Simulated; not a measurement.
# O6B2Gd2, PBE +U: a self-consistent calculation at fixed positions

Program: an electronic-structure code (development build), plane waves with its own PAW datasets. The cell is strained, with displaced atoms. It was generated, and needn't be a real material.

## Input

Lengths are in Å, energies in eV and positions fractional. Keys for the starting density, mixing and convergence are left out.

```yaml
crystal:
  lattice:
    - [2.078933, 3.640962, 0.03173]
    - [-2.080896, 3.642095, -0.006483]
    - [0.079779, 0.030432, 8.497477]
  atoms:
    - { symbol: O, position: [0.160194, 0.150298, 0.248744] }
    - { symbol: O, position: [0.825446, 0.356667, 0.73708] }
    - { symbol: O, position: [0.714185, 0.176132, 0.247729] }
    - { symbol: O, position: [0.857077, 0.824179, 0.752154] }
    - { symbol: O, position: [0.133596, 0.709116, 0.242573] }
    - { symbol: O, position: [0.26374, 0.851987, 0.739741] }
    - { symbol: B, position: [0.333373, 0.317074, 0.244857] }
    - { symbol: B, position: [0.658814, 0.68086, 0.745722] }
    - { symbol: Gd, position: [0.985146, 0.036275, 0.002454] }
    - { symbol: Gd, position: [0.056828, 0.006113, 0.503131] }
kpoints:
  mp_grid: { grid: [5, 5, 2], shift: [0.0, 0.0, 0.0] }
magnetization:
  spin_polarized: true
scf:
  occupations: { method: fermi_dirac }
hamiltonian:
  pseudopotentials: { kind: paw }
  xc: pbe
  hubbard:
    projectors: all-electron-ortho-atomic
    sites: [{ species: Gd, l: f, u_eff: 5.82 }]
basis:
  ecutwfc: 420
```

## Result

- Free energy: -22375.5427 eV per cell, -2237.5543 eV per atom (its zero depends on the PAW datasets)
- Energy extrapolated to zero smearing: -22375.4602 eV per cell
- Valence electrons: 78
- k-points at the start of the run: 26
- Spin: collinear
- Total spin moment of the cell: about 14.6 μB

Electrons near each atom are the smooth valence density's integral over a sphere (radii in Å: O 0.95, B 1.15, Gd 1.40). The spheres may overlap, only waves up to 11 Å⁻¹ are summed, and the values aren't ionic charges. The spin moments are the program's own, from other spheres that don't overlap.

| Atom | Electrons | Spin moment, μB |
|---|---|---|
| O 1 | 6.06 | -0.05 |
| O 2 | 6.10 | -0.04 |
| O 3 | 5.86 | -0.04 |
| O 4 | 5.99 | -0.04 |
| O 5 | 5.82 | -0.06 |
| O 6 | 5.86 | -0.06 |
| B 7 | 5.89 | 0.00 |
| B 8 | 6.89 | 0.00 |
| Gd 9 | 15.67 | 6.92 |
| Gd 10 | 15.73 | 6.85 |

Long-wave Fourier components of the smooth valence density, as the integral over the cell of the density times exp(-iG·r), in electrons:

| h k l | d, Å | Re | Im |
|---|---|---|---|
| 0 0 1 | 8.496 | -0.34 | 0.08 |
| 0 0 2 | 4.248 | -9.30 | -3.30 |
| 1 1 0 | 3.642 | 29.5 | -6.96 |
| 0 1 0 | 3.613 | 28.2 | -2.37 |
| 1 0 0 | 3.611 | 31.1 | -2.75 |
| 1 1 1 | 3.356 | 8.70 | 2.90 |
| 1 0 1 | 3.347 | -7.96 | 4.87 |
| 0 1 -1 | 3.340 | 10.2 | -0.30 |
| 1 1 -1 | 3.338 | -7.68 | 4.62 |
| 0 1 1 | 3.310 | -10.6 | -3.57 |
| 1 0 -1 | 3.300 | 9.21 | 4.73 |
| 0 0 3 | 2.832 | 0.85 | 0.20 |
| 1 0 2 | 2.778 | 11.3 | -3.80 |
| 1 1 2 | 2.774 | 11.9 | -6.04 |

This state isn't known to be the ground state.
